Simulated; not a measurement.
# Mn2Ti2O6, PBE: a self-consistent calculation at fixed positions

Program: an electronic-structure code (development build), plane waves with its own PAW datasets. The cell is strained, with displaced atoms. It was generated, and needn't be a real material.

## Input

Lengths are in Å, energies in eV and positions fractional. Keys for the starting density, mixing and convergence are left out.

```yaml
crystal:
  lattice:
    - [5.083362, -0.004518, -0.000478]
    - [-2.545594, 4.392238, 0.003458]
    - [0.002165, -2.923205, 4.711592]
  atoms:
    - { symbol: Mn, position: [0.346559, 0.708672, 0.104008] }
    - { symbol: Mn, position: [0.640677, 0.274386, 0.922088] }
    - { symbol: Ti, position: [0.166441, 0.294052, 0.450921] }
    - { symbol: Ti, position: [0.866221, 0.725353, 0.572506] }
    - { symbol: O, position: [0.572273, 0.513272, 0.722022] }
    - { symbol: O, position: [0.230794, 0.780597, 0.72483] }
    - { symbol: O, position: [0.955253, 0.154023, 0.716451] }
    - { symbol: O, position: [0.444681, 0.477018, 0.283015] }
    - { symbol: O, position: [0.789808, 0.228154, 0.260816] }
    - { symbol: O, position: [0.073251, 0.852817, 0.267858] }
kpoints:
  mp_grid: { grid: [4, 5, 4], shift: [0.5, 0.5, 0.0] }
magnetization:
  spin_polarized: false
scf:
  occupations: { method: fermi_dirac }
  lower_state_search: "off"
hamiltonian:
  pseudopotentials: { kind: paw }
  xc: pbe
basis:
  ecutwfc: 420
```

## Result

- Free energy: -16205.0882 eV per cell, -1620.5088 eV per atom (its zero depends on the PAW datasets)
- Energy extrapolated to zero smearing: -16204.8555 eV per cell
- Valence electrons: 90
- k-points at the start of the run: 40
- Spin: not polarised

Electrons near each atom are the smooth valence density's integral over a sphere (radii in Å: Mn 1.40, Ti 1.40, O 0.95). The spheres may overlap, only waves up to 11 Å⁻¹ are summed, and the values aren't ionic charges.

| Atom | Electrons |
|---|---|
| Mn 1 | 14.41 |
| Mn 2 | 14.38 |
| Ti 3 | 12.56 |
| Ti 4 | 12.56 |
| O 5 | 5.77 |
| O 6 | 5.73 |
| O 7 | 5.81 |
| O 8 | 5.78 |
| O 9 | 5.67 |
| O 10 | 5.79 |

Long-wave Fourier components of the smooth valence density, as its integral over the cell times exp(-iG·r), in electrons:

| h k l | d, Å | Re | Im |
|---|---|---|---|
| 0 0 1 | 4.714 | -1.26 | -0.58 |
| 1 -1 0 | 4.205 | -1.36 | -0.93 |
| 1 0 0 | 4.198 | -2.21 | -2.12 |
| 0 1 -1 | 4.191 | -2.95 | -2.08 |
| 1 -1 1 | 3.736 | -13.5 | 1.12 |
| 1 0 -1 | 3.732 | -8.02 | 0.52 |
| 0 1 0 | 3.732 | -10.7 | -0.52 |
| 1 -1 -1 | 2.758 | -29.1 | -2.16 |
| 1 0 1 | 2.756 | -27.6 | 2.92 |
| 0 1 -2 | 2.752 | -28.1 | -3.95 |
| 2 -1 0 | 2.542 | 19.9 | 0.12 |
| 1 -2 1 | 2.538 | 19.2 | -3.71 |
| 1 1 -1 | 2.534 | 19.4 | 3.07 |
| 0 1 1 | 2.379 | 2.77 | 0.07 |

This state isn't known to be the ground state.
